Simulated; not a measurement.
# AgI, PBE: a self-consistent calculation at fixed positions

Program: an electronic-structure code (development build), plane waves with its own PAW datasets. The cell is a crystal's, with a point defect. It was generated, and needn't be a real material.

## Input

Lengths are in Å, energies in eV and positions fractional. Keys for the starting density, mixing and convergence are left out.

```yaml
crystal:
  lattice:
    - [2.043849, 3.583473, 0.064549]
    - [-2.15873, 3.649799, 0.033418]
    - [0.050312, 0.091412, 7.13533]
  atoms:
    - { symbol: Ag, position: [0.942665, 0.950684, 0.985215] }
    - { symbol: I, position: [0.620811, 0.691525, 0.744314] }
kpoints:
  mp_grid: { grid: [5, 5, 3], shift: [0.0, 0.5, 0.0] }
magnetization:
  spin_polarized: false
scf:
  occupations: { method: gaussian, width: 0.0194 }
  lower_state_search: "off"
hamiltonian:
  pseudopotentials: { kind: paw }
  xc: pbe
basis:
  ecutwfc: 420
```

## Result

- Free energy: -15103.0712 eV per cell, -7551.5356 eV per atom (its zero depends on the PAW datasets)
- Energy extrapolated to zero smearing: -15103.0712 eV per cell
- Valence electrons: 36
- k-points at the start of the run: 38
- Spin: not polarised

Electrons near each atom are the smooth valence density's integral over a sphere (radii in Å: Ag 1.40, I 1.40). The spheres may overlap, only waves up to 11 Å⁻¹ are summed, and the values aren't ionic charges.

| Atom | Electrons |
|---|---|
| Ag 1 | 17.85 |
| I 2 | 15.06 |

Long-wave Fourier components of the smooth valence density, as its integral over the cell times exp(-iG·r), in electrons:

| h k l | d, Å | Re | Im |
|---|---|---|---|
| 0 0 1 | 7.133 | 16.8 | 17.1 |
| 0 1 0 | 3.683 | 9.37 | 15.4 |
| 1 1 0 | 3.614 | 6.62 | -1.96 |
| 1 0 0 | 3.583 | 4.78 | 12.9 |
| 0 0 2 | 3.566 | 2.36 | 1.91 |
| 0 1 1 | 3.273 | 2.34 | 1.08 |
| 0 1 -1 | 3.272 | 23.3 | 6.42 |
| 1 1 1 | 3.259 | 19.7 | 5.48 |
| 1 0 1 | 3.236 | 4.82 | -2.17 |
| 1 1 -1 | 3.190 | 1.38 | 11.6 |
| 1 0 -1 | 3.168 | 20.2 | 10.9 |
| 1 1 2 | 2.573 | 10.1 | 16.8 |
| 0 1 2 | 2.563 | 13.5 | -2.54 |
| 0 1 -2 | 2.562 | 13.6 | -6.88 |

This state isn't known to be the ground state.
